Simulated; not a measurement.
# Cu5Sn2S7, r2SCAN: a self-consistent calculation at fixed positions

Program: an electronic-structure code (development build), plane waves with its own PAW datasets. The cell is disordered. It was generated, and needn't be a real material.

## Input

Lengths are in Å, energies in eV and positions fractional. Keys for the starting density, mixing and convergence are left out.

```yaml
crystal:
  lattice:
    - [5.93011, 0.953242, -1.133139]
    - [0.837317, 7.818319, -0.253646]
    - [-0.922554, 1.330056, 6.738237]
  atoms:
    - { symbol: Cu, position: [0.480926, 0.683477, 0.309548] }
    - { symbol: Cu, position: [0.323148, 0.883086, 0.610939] }
    - { symbol: Cu, position: [0.741783, 0.301813, 0.216227] }
    - { symbol: Cu, position: [0.026668, 0.232345, 0.661799] }
    - { symbol: Cu, position: [0.564191, 0.155524, 0.541133] }
    - { symbol: Sn, position: [0.754201, 0.646987, 0.972666] }
    - { symbol: Sn, position: [0.91897, 0.90136, 0.235409] }
    - { symbol: S, position: [0.142227, 0.144268, 0.090895] }
    - { symbol: S, position: [0.847077, 0.75057, 0.601429] }
    - { symbol: S, position: [0.489362, 0.14132, 0.937401] }
    - { symbol: S, position: [0.243889, 0.543728, 0.996503] }
    - { symbol: S, position: [0.040781, 0.525587, 0.396772] }
    - { symbol: S, position: [0.060166, 0.895395, 0.880723] }
    - { symbol: S, position: [0.498379, 0.471128, 0.687456] }
kpoints:
  mp_grid: { grid: [3, 3, 3], shift: [0.5, 0.0, 0.5] }
magnetization:
  spin_polarized: false
scf:
  occupations: { method: fermi_dirac, width: 0.0207 }
  lower_state_search: "off"
hamiltonian:
  pseudopotentials: { kind: paw }
  xc: r2scan
basis:
  ecutwfc: 500
```

## Result

- Free energy: -51564.3643 eV per cell, -3683.1689 eV per atom (its zero depends on the PAW datasets)
- Energy extrapolated to zero smearing: -51564.3588 eV per cell
- Valence electrons: 165
- k-points at the start of the run: 14
- Spin: not polarised

Electrons near each atom are the smooth valence density's integral over a sphere (radii in Å: Cu 1.40, Sn 1.40, S 1.32). The spheres may overlap, only waves up to 11 Å⁻¹ are summed, and the values aren't ionic charges.

| Atom | Electrons |
|---|---|
| Cu 1 | 17.97 |
| Cu 2 | 17.98 |
| Cu 3 | 18.00 |
| Cu 4 | 17.96 |
| Cu 5 | 17.91 |
| Sn 6 | 12.04 |
| Sn 7 | 12.07 |
| S 8 | 5.02 |
| S 9 | 5.09 |
| S 10 | 5.03 |
| S 11 | 5.03 |
| S 12 | 5.06 |
| S 13 | 5.06 |
| S 14 | 5.00 |

Long-wave Fourier components of the smooth valence density, as its integral over the cell times exp(-iG·r), in electrons:

| h k l | d, Å | Re | Im |
|---|---|---|---|
| 0 1 0 | 7.372 | 10.3 | -2.69 |
| 0 0 1 | 6.465 | -22.3 | -5.47 |
| 1 0 0 | 5.558 | -9.04 | 12.9 |
| 0 1 1 | 5.556 | -5.50 | 21.6 |
| 1 1 0 | 5.337 | 19.4 | -22.7 |
| 1 0 -1 | 5.146 | -8.44 | 4.92 |
| 1 1 -1 | 4.453 | -10.9 | 27.1 |
| 0 1 -1 | 4.375 | -25.9 | -6.99 |
| 1 -1 -1 | 4.020 | 19.7 | -6.42 |
| 1 -1 0 | 3.880 | -11.6 | -1.70 |
| 1 1 1 | 3.845 | 4.35 | -16.4 |
| 0 2 0 | 3.686 | -36.8 | -9.72 |
| 1 2 0 | 3.660 | 11.6 | 3.86 |
| 1 0 1 | 3.655 | 39.4 | 19.3 |

This state isn't known to be the ground state.
